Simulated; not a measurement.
# Fe4Si2O8, PBE +U: a self-consistent calculation at fixed positions

Program: an electronic-structure code (development build), plane waves with its own PAW datasets. The cell matches entry 9005822 of the Crystallography Open Database, at 0.972 times its volume per atom.

## Input

Lengths are in Å, energies in eV and positions fractional. Keys for the starting density, mixing and convergence are left out.

```yaml
crystal:
  lattice:
    - [0.0, 4.08048197, 4.08048197]
    - [4.08048197, 0.0, 4.08048197]
    - [4.08048197, 4.08048197, 0.0]
  atoms:
    - { symbol: Fe, position: [0.625, 0.625, 0.625], spin: 4.0 }
    - { symbol: Fe, position: [0.125, 0.625, 0.625], spin: 4.0 }
    - { symbol: Fe, position: [0.625, 0.625, 0.125], spin: -4.0 }
    - { symbol: Fe, position: [0.625, 0.125, 0.625], spin: -4.0 }
    - { symbol: Si, position: [0.0, 0.0, 0.0], spin: 0.0 }
    - { symbol: Si, position: [0.25, 0.25, 0.25], spin: 0.0 }
    - { symbol: O, position: [0.3658, 0.3658, 0.3658], spin: 0.0 }
    - { symbol: O, position: [0.3474, 0.8842, 0.8842], spin: 0.0 }
    - { symbol: O, position: [0.3658, 0.3658, 0.9026], spin: 0.0 }
    - { symbol: O, position: [0.8842, 0.3474, 0.8842], spin: 0.0 }
    - { symbol: O, position: [0.9026, 0.3658, 0.3658], spin: 0.0 }
    - { symbol: O, position: [0.8842, 0.8842, 0.8842], spin: 0.0 }
    - { symbol: O, position: [0.3658, 0.9026, 0.3658], spin: 0.0 }
    - { symbol: O, position: [0.8842, 0.8842, 0.3474], spin: 0.0 }
kpoints:
  mp_grid: { grid: [4, 4, 4], shift: [0.0, 0.0, 0.0] }
magnetization:
  spin_polarized: true
scf:
  occupations: { method: fermi_dirac }
hamiltonian:
  pseudopotentials: { kind: paw }
  xc: pbe
  hubbard:
    projectors: all-electron-ortho-atomic
    sites: [{ species: Fe, l: d, u_eff: 4.39 }]
basis:
  ecutwfc: 420
```

## Result

- Free energy: -23732.0962 eV per cell, -1695.1497 eV per atom (its zero depends on the PAW datasets)
- Energy extrapolated to zero smearing: -23732.0962 eV per cell
- Valence electrons: 120
- k-points at the start of the run: 18
- Spin: collinear
- Total spin moment of the cell: about 0.0 μB

Electrons near each atom are the smooth valence density's integral over a sphere (radii in Å: Fe 1.40, Si 1.40, O 0.95). The spheres may overlap, only waves up to 11 Å⁻¹ are summed, and the values aren't ionic charges. The spin moments are the program's own, from other spheres that don't overlap.

| Atom | Electrons | Spin moment, μB |
|---|---|---|
| Fe 1 | 15.55 | 3.44 |
| Fe 2 | 15.55 | 3.44 |
| Fe 3 | 15.55 | -3.44 |
| Fe 4 | 15.55 | -3.44 |
| Si 5 | 7.11 | 0.00 |
| Si 6 | 7.11 | 0.00 |
| O 7 | 5.88 | -0.03 |
| O 8 | 5.88 | -0.03 |
| O 9 | 5.88 | 0.03 |
| O 10 | 5.88 | 0.03 |
| O 11 | 5.88 | -0.03 |
| O 12 | 5.88 | -0.03 |
| O 13 | 5.88 | 0.03 |
| O 14 | 5.88 | 0.03 |

Long-wave Fourier components of the smooth valence density, as its integral over the cell times exp(-iG·r), in electrons:

| h k l | d, Å | Re | Im |
|---|---|---|---|
| 0 0 1 | 4.712 | -14.4 | 14.4 |
| 0 1 0 | 4.712 | -14.4 | 14.4 |
| 1 0 0 | 4.712 | -14.4 | 14.4 |
| 1 1 1 | 4.712 | -14.4 | -14.4 |
| 0 1 -1 | 2.885 | 2.25 | 0.00 |
| 1 0 -1 | 2.885 | 2.27 | 0.00 |
| 1 1 2 | 2.885 | 2.27 | 0.00 |
| 1 2 1 | 2.885 | 2.27 | 0.00 |
| 1 -1 0 | 2.885 | 2.27 | 0.00 |
| 2 1 1 | 2.885 | 2.25 | 0.00 |
| 0 1 2 | 2.461 | 15.2 | 15.2 |
| 0 2 1 | 2.461 | 15.2 | 15.2 |
| 1 0 2 | 2.461 | 15.2 | 15.2 |
| 1 1 -1 | 2.461 | 15.2 | -15.2 |

This state isn't known to be the ground state.
